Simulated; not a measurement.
# Er2Cr2O8, r2SCAN: a self-consistent calculation at fixed positions

Program: an electronic-structure code (development build), plane waves with its own PAW datasets. The cell is a known structure type with other elements put in, at an estimated volume. It was generated, and needn't be a real material.

## Input

Lengths are in Å, energies in eV and positions fractional. Keys for the starting density, mixing and convergence are left out.

```yaml
crystal:
  lattice:
    - [-3.598867, 3.598867, 3.161645]
    - [3.598867, -3.598867, 3.161645]
    - [3.598867, 3.598867, -3.161645]
  atoms:
    - { symbol: Er, position: [0.0, 0.0, 0.0] }
    - { symbol: Er, position: [0.75, 0.25, 0.5] }
    - { symbol: Cr, position: [0.5, 0.5, 0.0] }
    - { symbol: Cr, position: [0.25, 0.75, 0.5] }
    - { symbol: O, position: [0.514, 0.332, 0.182] }
    - { symbol: O, position: [0.082, 0.4, 0.318] }
    - { symbol: O, position: [0.15, 0.332, 0.818] }
    - { symbol: O, position: [0.082, 0.764, 0.682] }
    - { symbol: O, position: [0.236, 0.918, 0.318] }
    - { symbol: O, position: [0.668, 0.486, 0.818] }
    - { symbol: O, position: [0.6, 0.918, 0.682] }
    - { symbol: O, position: [0.668, 0.85, 0.182] }
kpoints:
  mp_grid: { grid: [4, 4, 4], shift: [0.5, 0.5, 0.5] }
magnetization:
  spin_polarized: false
scf:
  occupations: { method: gaussian, width: 0.0416 }
  lower_state_search: standard
hamiltonian:
  pseudopotentials: { kind: paw }
  xc: r2scan
basis:
  ecutwfc: 500
```

## Result

- Free energy: -35518.0889 eV per cell, -2959.8407 eV per atom (its zero depends on the PAW datasets)
- Energy extrapolated to zero smearing: -35518.0546 eV per cell
- Valence electrons: 120
- k-points at the start of the run: 32 (the crystal's symmetry wasn't imposed)
- Spin: not polarised

Electrons near each atom are the smooth valence density's integral over a sphere (radii in Å: Er 1.40, Cr 1.40, O 0.95). The spheres may overlap, only waves up to 11 Å⁻¹ are summed, and the values aren't ionic charges.

| Atom | Electrons |
|---|---|
| Er 1 | 19.92 |
| Er 2 | 19.92 |
| Cr 3 | 16.23 |
| Cr 4 | 16.23 |
| O 5 | 5.73 |
| O 6 | 5.73 |
| O 7 | 5.73 |
| O 8 | 5.73 |
| O 9 | 5.73 |
| O 10 | 5.73 |
| O 11 | 5.73 |
| O 12 | 5.73 |

Long-wave Fourier components of the smooth valence density, as its integral over the cell times exp(-iG·r), in electrons:

| h k l | d, Å | Re | Im |
|---|---|---|---|
| 0 1 0 | 4.750 | 4.55 | -4.55 |
| 0 1 -1 | 4.750 | 4.55 | 4.55 |
| 1 0 0 | 4.750 | 4.55 | 4.55 |
| 1 0 -1 | 4.750 | 4.55 | -4.55 |
| 1 -1 1 | 3.599 | 59.1 | 0.00 |
| 1 -1 -1 | 3.599 | 59.1 | 0.00 |
| 0 1 1 | 2.869 | -1.84 | -1.84 |
| 0 1 -2 | 2.869 | -1.85 | 1.85 |
| 1 0 1 | 2.869 | -1.85 | 1.85 |
| 1 0 -2 | 2.869 | -1.84 | -1.84 |
| 1 -2 0 | 2.869 | -1.84 | 1.84 |
| 1 -2 1 | 2.869 | -1.85 | -1.85 |
| 2 -1 0 | 2.869 | -1.85 | 1.85 |
| 2 -1 -1 | 2.869 | -1.84 | -1.84 |

This state isn't known to be the ground state.
